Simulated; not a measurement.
# Li2Mn4O8, r2SCAN +U: a self-consistent calculation at fixed positions

Program: an electronic-structure code (development build), plane waves with its own PAW datasets. The cell matches entry 1514033 of the Crystallography Open Database, at 1.039 times its volume per atom.

## Input

Lengths are in Å, energies in eV and positions fractional. Keys for the starting density, mixing and convergence are left out.

```yaml
crystal:
  lattice:
    - [0.0, 4.17504401, 4.17504401]
    - [4.17504401, 0.0, 4.17504401]
    - [4.17504401, 4.17504401, 0.0]
  atoms:
    - { symbol: Li, position: [0.125, 0.125, 0.125] }
    - { symbol: Li, position: [0.875, 0.875, 0.875] }
    - { symbol: Mn, position: [0.5, 0.5, 0.5], spin: 4.5 }
    - { symbol: Mn, position: [0.0, 0.5, 0.5], spin: 4.5 }
    - { symbol: Mn, position: [0.5, 0.5, 0.0], spin: 4.5 }
    - { symbol: Mn, position: [0.5, 0.0, 0.5], spin: 4.5 }
    - { symbol: O, position: [0.2629, 0.2629, 0.2629] }
    - { symbol: O, position: [0.2887, 0.7371, 0.7371] }
    - { symbol: O, position: [0.2629, 0.2629, 0.7113] }
    - { symbol: O, position: [0.7371, 0.2887, 0.7371] }
    - { symbol: O, position: [0.7113, 0.2629, 0.2629] }
    - { symbol: O, position: [0.7371, 0.7371, 0.7371] }
    - { symbol: O, position: [0.2629, 0.7113, 0.2629] }
    - { symbol: O, position: [0.7371, 0.7371, 0.2887] }
kpoints:
  mp_grid: { grid: [4, 4, 4], shift: [0.0, 0.0, 0.0] }
magnetization:
  spin_polarized: true
scf:
  occupations: { method: fermi_dirac }
hamiltonian:
  pseudopotentials: { kind: paw }
  xc: r2scan
  hubbard:
    projectors: all-electron-ortho-atomic
    sites: [{ species: Mn, l: d, u_eff: 5.49 }]
basis:
  ecutwfc: 500
```

## Result

- Free energy: -20572.8633 eV per cell, -1469.4902 eV per atom (its zero depends on the PAW datasets)
- Energy extrapolated to zero smearing: -20572.7793 eV per cell
- Valence electrons: 114
- k-points at the start of the run: 36 (the crystal's symmetry wasn't imposed)
- Spin: collinear
- Total spin moment of the cell: about 14.0 μB

Electrons near each atom are the smooth valence density's integral over a sphere (radii in Å: Li 1.40, Mn 1.40, O 0.95). The spheres may overlap, only waves up to 11 Å⁻¹ are summed, and the values aren't ionic charges. The spin moments are the program's own, from other spheres that don't overlap.

| Atom | Electrons | Spin moment, μB |
|---|---|---|
| Li 1 | 3.38 | 0.00 |
| Li 2 | 3.38 | 0.00 |
| Mn 3 | 15.07 | 3.50 |
| Mn 4 | 15.07 | 3.50 |
| Mn 5 | 15.07 | 3.50 |
| Mn 6 | 15.07 | 3.50 |
| O 7 | 5.73 | -0.24 |
| O 8 | 5.73 | -0.24 |
| O 9 | 5.73 | -0.24 |
| O 10 | 5.73 | -0.24 |
| O 11 | 5.73 | -0.24 |
| O 12 | 5.73 | -0.24 |
| O 13 | 5.73 | -0.24 |
| O 14 | 5.73 | -0.24 |

Long-wave Fourier components of the smooth valence density, as its integral over the cell times exp(-iG·r), in electrons:

| h k l | d, Å | Re | Im |
|---|---|---|---|
| 0 0 1 | 4.821 | -26.9 | 0.00 |
| 0 1 0 | 4.821 | -26.9 | 0.00 |
| 1 0 0 | 4.821 | -26.9 | 0.00 |
| 1 1 1 | 4.821 | 26.9 | 0.00 |
| 0 1 -1 | 2.952 | 4.75 | 0.00 |
| 1 0 -1 | 2.952 | 4.72 | 0.00 |
| 1 1 2 | 2.952 | -4.72 | 0.00 |
| 1 2 1 | 2.952 | -4.72 | 0.00 |
| 1 -1 0 | 2.952 | 4.72 | 0.00 |
| 2 1 1 | 2.952 | -4.75 | 0.00 |
| 0 1 2 | 2.518 | -19.3 | 0.00 |
| 0 2 1 | 2.518 | -19.3 | 0.00 |
| 1 0 2 | 2.518 | -19.3 | 0.00 |
| 1 1 -1 | 2.518 | 19.3 | 0.00 |

This state isn't known to be the ground state.
